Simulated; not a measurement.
# CsHgBr3, a composed functional with spin-orbit coupling: a self-consistent calculation at fixed positions

Program: an electronic-structure code (development build), plane waves with its own PAW datasets. The cell matches entry 1010118 of the Crystallography Open Database, at 1.026 times its volume per atom.

## Input

Lengths are in Å, energies in eV and positions fractional. Keys for the starting density, mixing and convergence are left out.

```yaml
crystal:
  lattice:
    - [5.819629, 0.0, 0.0]
    - [0.0, 5.819629, 0.0]
    - [0.0, 0.0, 5.819629]
  atoms:
    - { symbol: Cs, position: [0.0, 0.0, 0.0] }
    - { symbol: Hg, position: [0.5, 0.5, 0.5] }
    - { symbol: Br, position: [0.0, 0.5, 0.5] }
    - { symbol: Br, position: [0.5, 0.0, 0.5] }
    - { symbol: Br, position: [0.5, 0.5, 0.0] }
kpoints:
  mp_grid: { grid: [2, 2, 2], shift: [0, 0, 0] }
magnetization:
  noncollinear: true
  spin_orbit: true
scf:
  occupations: { method: fermi_dirac, width: 0.1117 }
hamiltonian:
  pseudopotentials: { kind: paw_fr }
  xc:
    exchange: pbe
    correlation: pbe
    exx: { coeff: 0.369, omega: 0.222 }
basis:
  ecutwfc: 420
```

## Result

The hybrid ran on the mesh above. Its free energy and density were then corrected to a 3×3×3 mesh, by adding the change that a PBE run showed between the two meshes.

- Free energy: -27854.2375 eV per cell, -5570.8475 eV per atom (its zero depends on the PAW datasets)
- Valence electrons: 50
- k-points at the start of the run: 4
- Spin: spinor wavefunctions, with every site's spin moment under 0.01 μB

Electrons near each atom are the smooth valence density's integral over a sphere (radii in Å: Cs 1.40, Hg 1.40, Br 1.40). The spheres may overlap, only waves up to 11 Å⁻¹ are summed, and the values aren't ionic charges.

| Atom | Electrons |
|---|---|
| Cs 1 | 6.67 |
| Hg 2 | 18.30 |
| Br 3 | 6.03 |
| Br 4 | 6.03 |
| Br 5 | 6.03 |

Long-wave Fourier components of the smooth valence density, as its integral over the cell times exp(-iG·r), in electrons:

| h k l | d, Å | Re | Im |
|---|---|---|---|
| 0 0 1 | 5.820 | -16.5 | 0.00 |
| 0 1 0 | 5.820 | -16.5 | 0.00 |
| 1 0 0 | 5.820 | -16.5 | 0.00 |
| 0 1 1 | 4.115 | 15.5 | 0.00 |
| 0 1 -1 | 4.115 | 15.5 | 0.00 |
| 1 0 1 | 4.115 | 15.5 | 0.00 |
| 1 0 -1 | 4.115 | 15.5 | 0.00 |
| 1 1 0 | 4.115 | 15.5 | 0.00 |
| 1 -1 0 | 4.115 | 15.5 | 0.00 |
| 1 1 1 | 3.360 | 0.50 | 0.00 |
| 1 1 -1 | 3.360 | 0.50 | 0.00 |
| 1 -1 1 | 3.360 | 0.50 | 0.00 |
| 1 -1 -1 | 3.360 | 0.50 | 0.00 |
| 0 0 2 | 2.910 | 23.0 | 0.00 |

This state isn't known to be the ground state.
